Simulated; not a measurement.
# Pb4Au2K2Na4, a composed functional: a self-consistent calculation at fixed positions

Program: an electronic-structure code (development build), plane waves with its own PAW datasets. The cell is a known structure type with other elements put in, at an estimated volume. It was generated, and needn't be a real material.

## Input

Lengths are in Å, energies in eV and positions fractional. Keys for the starting density, mixing and convergence are left out.

```yaml
crystal:
  lattice:
    - [11.61693, 0.0, 0.0]
    - [0.0, 6.198113, 0.0]
    - [0.0, 0.0, 4.530784]
  atoms:
    - { symbol: Pb, position: [0.1442, 0.753, 0.0] }
    - { symbol: Pb, position: [0.8558, 0.247, 0.0] }
    - { symbol: Pb, position: [0.6442, 0.747, 0.5] }
    - { symbol: Pb, position: [0.3558, 0.253, 0.5] }
    - { symbol: Au, position: [0.0, 0.0, 0.0] }
    - { symbol: Au, position: [0.5, 0.5, 0.5] }
    - { symbol: K, position: [0.0, 0.5, 0.5] }
    - { symbol: K, position: [0.5, 0.0, 0.0] }
    - { symbol: Na, position: [0.2648, 0.3996, 0.0] }
    - { symbol: Na, position: [0.7352, 0.6004, 0.0] }
    - { symbol: Na, position: [0.7648, 0.1004, 0.5] }
    - { symbol: Na, position: [0.2352, 0.8996, 0.5] }
kpoints:
  mp_grid: { grid: [2, 3, 4], shift: [0.5, 0.0, 0.5] }
magnetization:
  spin_polarized: false
scf:
  occupations: { method: fermi_dirac }
  lower_state_search: "off"
hamiltonian:
  pseudopotentials: { kind: paw }
  xc: { exchange: pbe, correlation: lda }
basis:
  ecutwfc: 420
```

## Result

- Free energy: -83596.3083 eV per cell, -6966.3590 eV per atom (its zero depends on the PAW datasets)
- Energy extrapolated to zero smearing: -83596.1754 eV per cell
- Valence electrons: 148
- k-points at the start of the run: 4
- Spin: not polarised

Electrons near each atom are the smooth valence density's integral over a sphere (radii in Å: Pb 1.40, Au 1.40, K 1.40, Na 1.40). The spheres may overlap, only waves up to 11 Å⁻¹ are summed, and the values aren't ionic charges.

| Atom | Electrons |
|---|---|
| Pb 1 | 12.54 |
| Pb 2 | 12.54 |
| Pb 3 | 12.54 |
| Pb 4 | 12.54 |
| Au 5 | 18.39 |
| Au 6 | 18.39 |
| K 7 | 7.92 |
| K 8 | 7.92 |
| Na 9 | 8.58 |
| Na 10 | 8.58 |
| Na 11 | 8.58 |
| Na 12 | 8.58 |

Long-wave Fourier components of the smooth valence density, as its integral over the cell times exp(-iG·r), in electrons:

| h k l | d, Å | Re | Im |
|---|---|---|---|
| 2 0 0 | 5.809 | 5.13 | 0.00 |
| 1 1 0 | 5.468 | 21.1 | 0.00 |
| 1 -1 0 | 5.468 | 21.1 | 0.00 |
| 2 1 0 | 4.238 | 42.2 | 0.00 |
| 2 -1 0 | 4.238 | -42.2 | 0.00 |
| 1 0 1 | 4.221 | 38.5 | 0.00 |
| 1 0 -1 | 4.221 | 38.5 | 0.00 |
| 0 1 1 | 3.658 | 16.5 | 0.00 |
| 0 1 -1 | 3.658 | 16.5 | 0.00 |
| 1 1 1 | 3.489 | 10.7 | 0.00 |
| 1 1 -1 | 3.489 | 10.7 | 0.00 |
| 1 -1 1 | 3.489 | -10.7 | 0.00 |
| 1 -1 -1 | 3.489 | -10.7 | 0.00 |
| 3 1 0 | 3.284 | 7.84 | 0.00 |

This state isn't known to be the ground state.
